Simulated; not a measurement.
# Sn3Ho, a composed functional: a self-consistent calculation at fixed positions

Program: an electronic-structure code (development build), plane waves with its own PAW datasets. The cell is disordered. It was generated, and needn't be a real material.

## Input

Lengths are in Å, energies in eV and positions fractional. Keys for the starting density, mixing and convergence are left out.

```yaml
crystal:
  lattice:
    - [4.29348, -0.224667, -0.151407]
    - [0.128791, 5.800968, -0.204098]
    - [0.900495, -1.00921, 4.086228]
  atoms:
    - { symbol: Sn, position: [0.111408, 0.512879, 0.531449] }
    - { symbol: Sn, position: [0.017175, 0.792434, 0.125624] }
    - { symbol: Sn, position: [0.28379, 0.01511, 0.621158] }
    - { symbol: Ho, position: [0.686031, 0.243051, 0.098902] }
kpoints:
  mp_grid: { grid: [4, 3, 5], shift: [0.0, 0.5, 0.0] }
magnetization:
  spin_polarized: false
scf:
  occupations: { method: cold, width: 0.0588 }
  lower_state_search: "off"
hamiltonian:
  pseudopotentials: { kind: paw }
  xc:
    exchange: { pbe: { weight: 1.0, kappa: 0.536, mu: 0.1816 } }
    correlation: pbesol
basis:
  ecutwfc: 420
```

## Result

- Free energy: -29260.5294 eV per cell, -7315.1324 eV per atom (its zero depends on the PAW datasets)
- Energy extrapolated to zero smearing: -29260.5326 eV per cell
- Valence electrons: 63
- k-points at the start of the run: 31
- Spin: not polarised

Electrons near each atom are the smooth valence density's integral over a sphere (radii in Å: Sn 1.40, Ho 1.40). The spheres may overlap, only waves up to 11 Å⁻¹ are summed, and the values aren't ionic charges.

| Atom | Electrons |
|---|---|
| Sn 1 | 12.51 |
| Sn 2 | 12.52 |
| Sn 3 | 12.48 |
| Ho 4 | 19.08 |

Long-wave Fourier components of the smooth valence density, as its integral over the cell times exp(-iG·r), in electrons:

| h k l | d, Å | Re | Im |
|---|---|---|---|
| 0 1 0 | 5.600 | 3.85 | -6.97 |
| 1 0 0 | 4.225 | 9.60 | -2.77 |
| 0 0 1 | 4.080 | 2.89 | -7.60 |
| 0 1 -1 | 3.807 | 6.87 | -8.70 |
| 1 1 0 | 3.408 | 7.38 | 12.5 |
| 1 -1 0 | 3.338 | -20.5 | -17.5 |
| 1 0 1 | 3.254 | 10.4 | 18.8 |
| 1 -1 1 | 3.083 | -6.09 | -3.86 |
| 0 1 1 | 2.950 | 2.18 | -3.43 |
| 0 2 0 | 2.800 | -4.36 | 0.03 |
| 1 0 -1 | 2.694 | -15.2 | 21.0 |
| 0 2 -1 | 2.657 | -30.0 | -14.2 |
| 1 1 -1 | 2.627 | 5.85 | 19.8 |
| 1 1 1 | 2.604 | 28.8 | -1.76 |

This state isn't known to be the ground state.
